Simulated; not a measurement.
# O2La2S, PBE: a self-consistent calculation at fixed positions

Program: an electronic-structure code (development build), plane waves with its own PAW datasets. The cell is strained, with displaced atoms. It was generated, and needn't be a real material.

## Input

Lengths are in Å, energies in eV and positions fractional. Keys for the starting density, mixing and convergence are left out.

```yaml
crystal:
  lattice:
    - [4.019691, -0.002924, -0.000815]
    - [-2.012377, 3.480123, 0.014388]
    - [-0.001397, 0.027667, 6.884752]
  atoms:
    - { symbol: O, position: [0.714114, 0.332565, 0.687802] }
    - { symbol: O, position: [0.394047, 0.735054, 0.367207] }
    - { symbol: La, position: [0.630328, 0.30585, 0.269988] }
    - { symbol: La, position: [0.389077, 0.743326, 0.715724] }
    - { symbol: S, position: [0.98022, 0.024159, 0.992445] }
kpoints:
  mp_grid: { grid: [5, 5, 3], shift: [0.5, 0.5, 0.0] }
magnetization:
  spin_polarized: false
scf:
  occupations: { method: fermi_dirac, width: 0.1267 }
  lower_state_search: "off"
hamiltonian:
  pseudopotentials: { kind: paw }
  xc: pbe
basis:
  ecutwfc: 420
```

## Result

- Free energy: -14546.5472 eV per cell, -2909.3094 eV per atom (its zero depends on the PAW datasets)
- Energy extrapolated to zero smearing: -14546.5472 eV per cell
- Valence electrons: 40
- k-points at the start of the run: 38
- Spin: not polarised

Electrons near each atom are the smooth valence density's integral over a sphere (radii in Å: O 0.95, La 1.40, S 1.32). The spheres may overlap, only waves up to 11 Å⁻¹ are summed, and the values aren't ionic charges.

| Atom | Electrons |
|---|---|
| O 1 | 5.73 |
| O 2 | 5.73 |
| La 3 | 8.35 |
| La 4 | 8.49 |
| S 5 | 5.43 |

Long-wave Fourier components of the smooth valence density, as the integral over the cell of the density times exp(-iG·r), in electrons:

| h k l | d, Å | Re | Im |
|---|---|---|---|
| 0 0 1 | 6.885 | -3.71 | 1.24 |
| 1 -1 0 | 3.483 | -8.55 | 1.28 |
| 0 1 0 | 3.479 | -1.61 | 0.48 |
| 1 0 0 | 3.478 | -9.10 | 2.65 |
| 0 0 2 | 3.442 | -10.1 | 0.82 |
| 0 1 1 | 3.115 | 3.30 | -2.85 |
| 1 -1 -1 | 3.113 | 8.09 | 0.94 |
| 1 0 1 | 3.109 | 6.38 | 2.27 |
| 1 -1 1 | 3.102 | 5.31 | -2.74 |
| 1 0 -1 | 3.100 | 7.40 | -0.82 |
| 0 1 -1 | 3.095 | 5.22 | -1.98 |
| 0 1 2 | 2.457 | -0.34 | 2.72 |
| 1 -1 -2 | 2.454 | 10.1 | 1.94 |
| 1 0 2 | 2.451 | 10.0 | -4.45 |

This state isn't known to be the ground state.
